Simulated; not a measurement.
# Ge2Au2Y2, PBE: a self-consistent calculation at fixed positions

Program: an electronic-structure code (development build), plane waves with its own PAW datasets. The cell is strained, with displaced atoms. It was generated, and needn't be a real material.

## Input

Lengths are in Å, energies in eV and positions fractional. Keys for the starting density, mixing and convergence are left out.

```yaml
crystal:
  lattice:
    - [2.246534, 3.859925, -0.00421]
    - [-2.163755, 3.812132, 0.009077]
    - [-0.022019, 0.004657, 7.267225]
  atoms:
    - { symbol: Ge, position: [0.355048, 0.284699, 0.827098] }
    - { symbol: Ge, position: [0.590455, 0.7253, 0.348837] }
    - { symbol: Au, position: [0.355901, 0.285953, 0.257205] }
    - { symbol: Au, position: [0.638698, 0.73428, 0.75586] }
    - { symbol: "Y", position: [0.030273, 0.87997, 0.997374] }
    - { symbol: "Y", position: [0.010733, 0.975898, 0.552075] }
kpoints:
  mp_grid: { grid: [5, 5, 3], shift: [0.0, 0.5, 0.5] }
magnetization:
  spin_polarized: false
scf:
  occupations: { method: fermi_dirac }
  lower_state_search: "off"
hamiltonian:
  pseudopotentials: { kind: paw }
  xc: pbe
basis:
  ecutwfc: 420
```

## Result

- Free energy: -42587.8570 eV per cell, -7097.9762 eV per atom (its zero depends on the PAW datasets)
- Energy extrapolated to zero smearing: -42587.8334 eV per cell
- Valence electrons: 88
- k-points at the start of the run: 38
- Spin: not polarised

Electrons near each atom are the smooth valence density's integral over a sphere (radii in Å: Ge 1.40, Au 1.40, Y 1.40). The spheres may overlap, only waves up to 11 Å⁻¹ are summed, and the values aren't ionic charges.

| Atom | Electrons |
|---|---|
| Ge 1 | 13.58 |
| Ge 2 | 13.30 |
| Au 3 | 18.07 |
| Au 4 | 18.28 |
| Y 5 | 9.03 |
| Y 6 | 9.00 |

Long-wave Fourier components of the smooth valence density, as the integral over the cell of the density times exp(-iG·r), in electrons:

| h k l | d, Å | Re | Im |
|---|---|---|---|
| 0 0 1 | 7.267 | -1.16 | 4.06 |
| 1 0 0 | 3.859 | -20.4 | -4.85 |
| 1 1 0 | 3.835 | -17.7 | 3.48 |
| 0 1 0 | 3.788 | 2.79 | 5.94 |
| 0 0 2 | 3.634 | -25.0 | 17.6 |
| 1 0 -1 | 3.415 | 10.6 | -10.2 |
| 1 0 1 | 3.402 | -5.69 | -3.85 |
| 1 1 1 | 3.394 | 3.02 | 9.87 |
| 1 1 -1 | 3.390 | -5.46 | 12.6 |
| 0 1 1 | 3.367 | -9.82 | -3.49 |
| 0 1 -1 | 3.351 | 7.11 | -9.31 |
| 1 0 -2 | 2.652 | 25.1 | 16.9 |
| 1 1 2 | 2.640 | 27.3 | -11.1 |
| 1 0 2 | 2.639 | 27.6 | -13.7 |

This state isn't known to be the ground state.
